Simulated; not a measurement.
# RhTm2In8, PBE: a self-consistent calculation at fixed positions

Program: an electronic-structure code (development build), plane waves with its own PAW datasets. The cell is a known structure type with other elements put in, then strained and with its atoms displaced. It was generated, and needn't be a real material.

## Input

Lengths are in Å, energies in eV and positions fractional. Keys for the starting density, mixing and convergence are left out.

```yaml
crystal:
  lattice:
    - [4.554407, -0.01531, -0.001048]
    - [-0.01531, 4.550764, 0.001384]
    - [-0.002751, 0.003632, 11.946417]
  atoms:
    - { symbol: Rh, position: [0.999852, 0.982119, 0.005903] }
    - { symbol: Tm, position: [0.997126, 0.030757, 0.308053] }
    - { symbol: Tm, position: [0.012922, 0.002483, 0.699274] }
    - { symbol: In, position: [0.487244, 0.994441, 0.482392] }
    - { symbol: In, position: [0.99869, 0.495545, 0.490753] }
    - { symbol: In, position: [0.494174, 0.016104, 0.117455] }
    - { symbol: In, position: [0.002364, 0.477932, 0.116458] }
    - { symbol: In, position: [0.524594, 0.968885, 0.878784] }
    - { symbol: In, position: [0.011481, 0.494638, 0.871954] }
    - { symbol: In, position: [0.483186, 0.470741, 0.298628] }
    - { symbol: In, position: [0.525677, 0.47762, 0.688695] }
kpoints:
  mp_grid: { grid: [4, 4, 2], shift: [0.5, 0.5, 0.0] }
magnetization:
  spin_polarized: false
scf:
  occupations: { method: fermi_dirac }
  lower_state_search: "off"
hamiltonian:
  pseudopotentials: { kind: paw }
  xc: pbe
basis:
  ecutwfc: 420
```

## Result

- Free energy: -77012.1546 eV per cell, -7001.1050 eV per atom (its zero depends on the PAW datasets)
- Energy extrapolated to zero smearing: -77011.7861 eV per cell
- Valence electrons: 167
- k-points at the start of the run: 16
- Spin: not polarised

Electrons near each atom are the smooth valence density's integral over a sphere (radii in Å: Rh 1.40, Tm 1.40, In 1.40). The spheres may overlap, only waves up to 11 Å⁻¹ are summed, and the values aren't ionic charges.

| Atom | Electrons |
|---|---|
| Rh 1 | 16.49 |
| Tm 2 | 20.99 |
| Tm 3 | 20.93 |
| In 4 | 11.49 |
| In 5 | 11.48 |
| In 6 | 11.64 |
| In 7 | 11.63 |
| In 8 | 11.60 |
| In 9 | 11.59 |
| In 10 | 11.54 |
| In 11 | 11.51 |

Long-wave Fourier components of the smooth valence density, as its integral over the cell times exp(-iG·r), in electrons:

| h k l | d, Å | Re | Im |
|---|---|---|---|
| 0 0 1 | 11.946 | 4.43 | -1.84 |
| 0 0 2 | 5.973 | -9.63 | 2.81 |
| 1 0 0 | 4.554 | 32.2 | -1.05 |
| 0 1 0 | 4.551 | 31.6 | -6.37 |
| 1 0 -1 | 4.256 | 8.87 | 0.08 |
| 1 0 1 | 4.255 | 5.67 | 1.94 |
| 0 1 1 | 4.253 | 1.70 | 2.58 |
| 0 1 -1 | 4.252 | 13.7 | 3.99 |
| 0 0 3 | 3.982 | 17.8 | -8.13 |
| 1 0 -2 | 3.623 | -1.09 | -0.50 |
| 0 1 2 | 3.621 | -1.91 | 8.18 |
| 1 0 2 | 3.621 | -2.18 | 0.68 |
| 0 1 -2 | 3.619 | 0.62 | 4.34 |
| 1 -1 0 | 3.230 | 11.8 | 1.64 |

This state isn't known to be the ground state.
